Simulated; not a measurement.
# FeGd3C4H, a composed functional: a self-consistent calculation at fixed positions

Program: an electronic-structure code (development build), plane waves with its own PAW datasets. The cell is a crystal's, with a point defect. It was generated, and needn't be a real material.

## Input

Lengths are in Å, energies in eV and positions fractional. Keys for the starting density, mixing and convergence are left out.

```yaml
crystal:
  lattice:
    - [0.048043, 4.764044, 0.113961]
    - [3.821193, 0.036938, 0.00878]
    - [1.918857, 2.243196, -6.560435]
  atoms:
    - { symbol: Fe, position: [0.992443, 0.490117, 0.974638] }
    - { symbol: Gd, position: [0.493232, 0.009999, 0.00389] }
    - { symbol: Gd, position: [0.807027, 0.790259, 0.346389] }
    - { symbol: Gd, position: [0.204676, 0.144063, 0.628879] }
    - { symbol: C, position: [0.495132, 0.673619, 0.751104] }
    - { symbol: C, position: [0.79755, 0.660901, 0.746215] }
    - { symbol: C, position: [0.574959, 0.395239, 0.236678] }
    - { symbol: C, position: [0.246837, 0.400764, 0.266049] }
    - { symbol: H, position: [0.682762, 0.249949, 0.578332] }
kpoints:
  mp_grid: { grid: [4, 5, 3], shift: [0.0, 0.5, 0.0] }
magnetization:
  spin_polarized: false
scf:
  occupations: { method: fermi_dirac, width: 0.0146 }
  lower_state_search: "off"
hamiltonian:
  pseudopotentials: { kind: paw }
  xc: { exchange: { slater: 0.54, rpbe: 0.46 }, correlation: pbe }
total_charge: 2
basis:
  ecutwfc: 420
```

## Result

- Free energy: -32992.6813 eV per cell, -3665.8535 eV per atom (its zero depends on the PAW datasets)
- Energy extrapolated to zero smearing: -32992.6296 eV per cell
- Valence electrons: 85
- k-points at the start of the run: 31
- Spin: not polarised

Electrons near each atom are the smooth valence density's integral over a sphere (radii in Å: Fe 1.40, Gd 1.40, C 1.06, H 0.66). The spheres may overlap, only waves up to 11 Å⁻¹ are summed, and the values aren't ionic charges.

| Atom | Electrons |
|---|---|
| Fe 1 | 15.43 |
| Gd 2 | 15.80 |
| Gd 3 | 15.79 |
| Gd 4 | 15.79 |
| C 5 | 3.83 |
| C 6 | 3.85 |
| C 7 | 3.78 |
| C 8 | 3.66 |
| H 9 | 0.55 |

Long-wave Fourier components of the smooth valence density, as its integral over the cell times exp(-iG·r), in electrons:

| h k l | d, Å | Re | Im |
|---|---|---|---|
| 0 0 1 | 6.616 | 9.59 | 0.87 |
| 1 0 0 | 4.548 | 3.27 | 1.75 |
| 1 0 1 | 4.412 | 9.35 | 3.15 |
| 0 1 0 | 3.675 | 2.99 | 1.39 |
| 0 1 1 | 3.667 | 1.91 | 1.51 |
| 1 0 -1 | 3.315 | -16.6 | -0.23 |
| 0 0 2 | 3.308 | 8.56 | 1.94 |
| 1 0 2 | 3.161 | -16.7 | 1.78 |
| 1 1 1 | 3.008 | 3.37 | 0.47 |
| 1 -1 0 | 2.951 | 2.33 | -6.03 |
| 0 1 -1 | 2.893 | -14.2 | -2.62 |
| 0 1 2 | 2.882 | -13.3 | -13.9 |
| 1 1 0 | 2.773 | -33.8 | -3.42 |
| 1 -1 -1 | 2.722 | -32.6 | 5.04 |

This state isn't known to be the ground state.
